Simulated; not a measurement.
# Co2FeP6N6, a composed functional: a self-consistent calculation at fixed positions

Program: an electronic-structure code (development build), plane waves with its own PAW datasets. The cell is a known structure type with other elements put in, at an estimated volume. It was generated, and needn't be a real material.

## Input

Lengths are in Å, energies in eV and positions fractional. Keys for the starting density, mixing and convergence are left out.

```yaml
crystal:
  lattice:
    - [0.0, 5.764111, 5.764111]
    - [5.764111, 0.0, 5.764111]
    - [5.764111, 5.764111, 0.0]
  atoms:
    - { symbol: Co, position: [0.5, 0.5, 0.5] }
    - { symbol: Co, position: [0.25, 0.25, 0.25] }
    - { symbol: Fe, position: [0.0, 0.0, 0.0] }
    - { symbol: P, position: [0.81, 0.19, 0.19] }
    - { symbol: P, position: [0.81, 0.19, 0.81] }
    - { symbol: P, position: [0.19, 0.81, 0.81] }
    - { symbol: P, position: [0.19, 0.81, 0.19] }
    - { symbol: P, position: [0.81, 0.81, 0.19] }
    - { symbol: P, position: [0.19, 0.19, 0.81] }
    - { symbol: "N", position: [0.69, 0.31, 0.31] }
    - { symbol: "N", position: [0.69, 0.31, 0.69] }
    - { symbol: "N", position: [0.31, 0.69, 0.69] }
    - { symbol: "N", position: [0.31, 0.69, 0.31] }
    - { symbol: "N", position: [0.69, 0.69, 0.31] }
    - { symbol: "N", position: [0.31, 0.31, 0.69] }
kpoints:
  mp_grid: { grid: [3, 3, 3], shift: [0.0, 0.0, 0.0] }
magnetization:
  spin_polarized: false
scf:
  occupations: { method: fermi_dirac }
  lower_state_search: "off"
hamiltonian:
  pseudopotentials: { kind: paw }
  xc: { exchange: { b88: 0.15, slater: 0.85 }, correlation: pbe }
basis:
  ecutwfc: 420
```

## Result

- Free energy: -21006.2873 eV per cell, -1400.4192 eV per atom (its zero depends on the PAW datasets)
- Energy extrapolated to zero smearing: -21005.9395 eV per cell
- Valence electrons: 110
- k-points at the start of the run: 4
- Spin: not polarised

Electrons near each atom are the smooth valence density's integral over a sphere (radii in Å: Co 1.39, Fe 1.40, P 1.39, N 1.02). The spheres may overlap, only waves up to 11 Å⁻¹ are summed, and the values aren't ionic charges.

| Atom | Electrons |
|---|---|
| Co 1 | 16.32 |
| Co 2 | 15.72 |
| Fe 3 | 16.92 |
| P 4 | 6.01 |
| P 5 | 6.01 |
| P 6 | 6.01 |
| P 7 | 6.01 |
| P 8 | 6.01 |
| P 9 | 6.01 |
| N 10 | 5.07 |
| N 11 | 5.07 |
| N 12 | 5.07 |
| N 13 | 5.07 |
| N 14 | 5.07 |
| N 15 | 5.07 |

Long-wave Fourier components of the smooth valence density, as its integral over the cell times exp(-iG·r), in electrons:

| h k l | d, Å | Re | Im |
|---|---|---|---|
| 0 0 1 | 6.656 | -2.66 | -15.9 |
| 0 1 0 | 6.656 | -2.66 | -15.9 |
| 1 0 0 | 6.656 | -2.66 | -15.9 |
| 1 1 1 | 6.656 | -2.66 | 15.9 |
| 0 1 1 | 5.764 | 35.3 | 0.00 |
| 1 0 1 | 5.764 | 35.3 | 0.00 |
| 1 1 0 | 5.764 | 35.3 | 0.00 |
| 0 1 -1 | 4.076 | 35.3 | 0.00 |
| 1 0 -1 | 4.076 | 35.3 | 0.00 |
| 1 1 2 | 4.076 | 35.3 | 0.00 |
| 1 2 1 | 4.076 | 35.3 | 0.00 |
| 1 -1 0 | 4.076 | 35.3 | 0.00 |
| 2 1 1 | 4.076 | 35.3 | 0.00 |
| 0 1 2 | 3.476 | -0.15 | 13.3 |

This state isn't known to be the ground state.
